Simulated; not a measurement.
# ReTmO6Ba2, PBE: a self-consistent calculation at fixed positions

Program: an electronic-structure code (development build), plane waves with its own PAW datasets. The cell is strained, with displaced atoms. It was generated, and needn't be a real material.

## Input

Lengths are in Å, energies in eV and positions fractional. Keys for the starting density, mixing and convergence are left out.

```yaml
crystal:
  lattice:
    - [-0.006559, 3.99456, 4.145035]
    - [4.014757, -0.050327, 4.188803]
    - [4.004723, 4.028294, -0.040292]
  atoms:
    - { symbol: Re, position: [0.000807, 0.98551, 0.002555] }
    - { symbol: Tm, position: [0.498449, 0.487523, 0.501485] }
    - { symbol: O, position: [0.758975, 0.247781, 0.253082] }
    - { symbol: O, position: [0.246033, 0.756657, 0.245933] }
    - { symbol: O, position: [0.261206, 0.750315, 0.753769] }
    - { symbol: O, position: [0.788714, 0.235727, 0.745396] }
    - { symbol: O, position: [0.260181, 0.244616, 0.733834] }
    - { symbol: O, position: [0.734805, 0.762755, 0.254805] }
    - { symbol: Ba, position: [0.244336, 0.254892, 0.264503] }
    - { symbol: Ba, position: [0.739902, 0.766033, 0.74064] }
kpoints:
  mp_grid: { grid: [4, 4, 4], shift: [0.0, 0.5, 0.0] }
magnetization:
  spin_polarized: false
scf:
  occupations: { method: fermi_dirac }
  lower_state_search: "off"
hamiltonian:
  pseudopotentials: { kind: paw }
  xc: pbe
basis:
  ecutwfc: 420
```

## Result

- Free energy: -39092.0924 eV per cell, -3909.2092 eV per atom (its zero depends on the PAW datasets)
- Energy extrapolated to zero smearing: -39091.9216 eV per cell
- Valence electrons: 94
- k-points at the start of the run: 32
- Spin: not polarised

Electrons near each atom are the smooth valence density's integral over a sphere (radii in Å: Re 1.40, Tm 1.40, O 0.95, Ba 1.40). The spheres may overlap, only waves up to 11 Å⁻¹ are summed, and the values aren't ionic charges.

| Atom | Electrons |
|---|---|
| Re 1 | 14.15 |
| Tm 2 | 21.87 |
| O 3 | 5.76 |
| O 4 | 5.76 |
| O 5 | 5.76 |
| O 6 | 5.77 |
| O 7 | 5.72 |
| O 8 | 5.70 |
| Ba 9 | 7.43 |
| Ba 10 | 7.42 |

Long-wave Fourier components of the smooth valence density, as its integral over the cell times exp(-iG·r), in electrons:

| h k l | d, Å | Re | Im |
|---|---|---|---|
| 0 1 0 | 4.747 | -6.08 | -0.54 |
| 0 0 1 | 4.731 | -9.60 | -0.03 |
| 1 0 0 | 4.681 | -7.62 | -0.43 |
| 1 1 1 | 4.670 | -5.89 | -0.84 |
| 1 1 0 | 4.186 | 28.2 | 1.29 |
| 1 0 1 | 4.036 | 28.4 | -0.07 |
| 0 1 1 | 4.013 | 28.1 | 3.71 |
| 0 1 -1 | 2.936 | 21.0 | 2.69 |
| 1 2 1 | 2.898 | 20.5 | 3.34 |
| 1 0 -1 | 2.896 | 20.7 | 0.16 |
| 2 1 1 | 2.876 | 20.7 | 1.77 |
| 1 -1 0 | 2.852 | 20.5 | 1.01 |
| 1 1 2 | 2.840 | 20.2 | 2.87 |
| 1 2 0 | 2.522 | -7.78 | -1.12 |

This state isn't known to be the ground state.
